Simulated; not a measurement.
# Li4Se8Ga4, revPBE: a self-consistent calculation at fixed positions

Program: an electronic-structure code (development build), plane waves with its own PAW datasets. The cell is a known structure type with other elements put in, at an estimated volume, with no exact symmetry. It was generated, and needn't be a real material.

## Input

Lengths are in Å, energies in eV and positions fractional. Keys for the starting density, mixing and convergence are left out.

```yaml
crystal:
  lattice:
    - [6.75863956, -0.02798629, 0.10567851]
    - [-0.03374072, 8.09106883, -0.28677761]
    - [0.10108435, -0.22752092, 6.58847016]
  atoms:
    - { symbol: Li, position: [0.395925, 0.871565, 0.107696] }
    - { symbol: Li, position: [0.589637, 0.118512, 0.622225] }
    - { symbol: Li, position: [0.090884, 0.381923, 0.608364] }
    - { symbol: Li, position: [0.928814, 0.614612, 0.134583] }
    - { symbol: Se, position: [0.907974, 0.637684, 0.50487] }
    - { symbol: Se, position: [0.119947, 0.380039, 0.015063] }
    - { symbol: Se, position: [0.594512, 0.132661, 0.001757] }
    - { symbol: Se, position: [0.401921, 0.853146, 0.494094] }
    - { symbol: Se, position: [0.054015, 0.871551, 0.989446] }
    - { symbol: Se, position: [0.938844, 0.108019, 0.496715] }
    - { symbol: Se, position: [0.435552, 0.381655, 0.460523] }
    - { symbol: Se, position: [0.591899, 0.619666, 0.989264] }
    - { symbol: Ga, position: [0.078622, 0.860065, 0.607108] }
    - { symbol: Ga, position: [0.919206, 0.122987, 0.120067] }
    - { symbol: Ga, position: [0.436478, 0.361344, 0.126207] }
    - { symbol: Ga, position: [0.572734, 0.598626, 0.609588] }
kpoints:
  mp_grid: { grid: [3, 3, 3], shift: [0.5, 0.5, 0.5] }
magnetization:
  spin_polarized: false
scf:
  occupations: { method: fermi_dirac, width: 0.0709 }
  lower_state_search: "off"
hamiltonian:
  pseudopotentials: { kind: paw }
  xc: revpbe
basis:
  ecutwfc: 420
```

## Result

- Free energy: -59768.6748 eV per cell, -3735.5422 eV per atom (its zero depends on the PAW datasets)
- Energy extrapolated to zero smearing: -59768.6748 eV per cell
- Valence electrons: 192
- k-points at the start of the run: 14
- Spin: not polarised

Electrons near each atom are the smooth valence density's integral over a sphere (radii in Å: Li 1.40, Se 1.40, Ga 1.40). The spheres may overlap, only waves up to 11 Å⁻¹ are summed, and the values aren't ionic charges.

| Atom | Electrons |
|---|---|
| Li 1 | 2.81 |
| Li 2 | 2.77 |
| Li 3 | 2.77 |
| Li 4 | 3.00 |
| Se 5 | 15.30 |
| Se 6 | 15.16 |
| Se 7 | 15.26 |
| Se 8 | 15.18 |
| Se 9 | 15.16 |
| Se 10 | 15.15 |
| Se 11 | 15.43 |
| Se 12 | 15.09 |
| Ga 13 | 12.39 |
| Ga 14 | 12.11 |
| Ga 15 | 12.54 |
| Ga 16 | 12.29 |

Long-wave Fourier components of the smooth valence density, as the integral over the cell of the density times exp(-iG·r), in electrons:

| h k l | d, Å | Re | Im |
|---|---|---|---|
| 0 1 0 | 8.076 | -2.90 | 2.32 |
| 1 0 0 | 6.756 | 0.07 | 0.83 |
| 0 0 1 | 6.574 | -1.20 | -5.35 |
| 0 1 -1 | 5.282 | 22.0 | -24.0 |
| 1 -1 0 | 5.199 | 30.0 | -5.19 |
| 1 1 0 | 5.165 | 29.2 | 7.42 |
| 0 1 1 | 4.933 | -20.1 | -21.1 |
| 1 0 1 | 4.785 | -3.17 | 5.29 |
| 1 0 -1 | 4.641 | 1.18 | -0.07 |
| 1 -1 1 | 4.221 | 7.45 | 8.24 |
| 1 1 -1 | 4.104 | -15.5 | 13.7 |
| 0 2 0 | 4.038 | -1.36 | 0.22 |
| 1 1 1 | 4.020 | 3.15 | 14.2 |
| 1 -1 -1 | 3.949 | -8.40 | 11.9 |

This state isn't known to be the ground state.
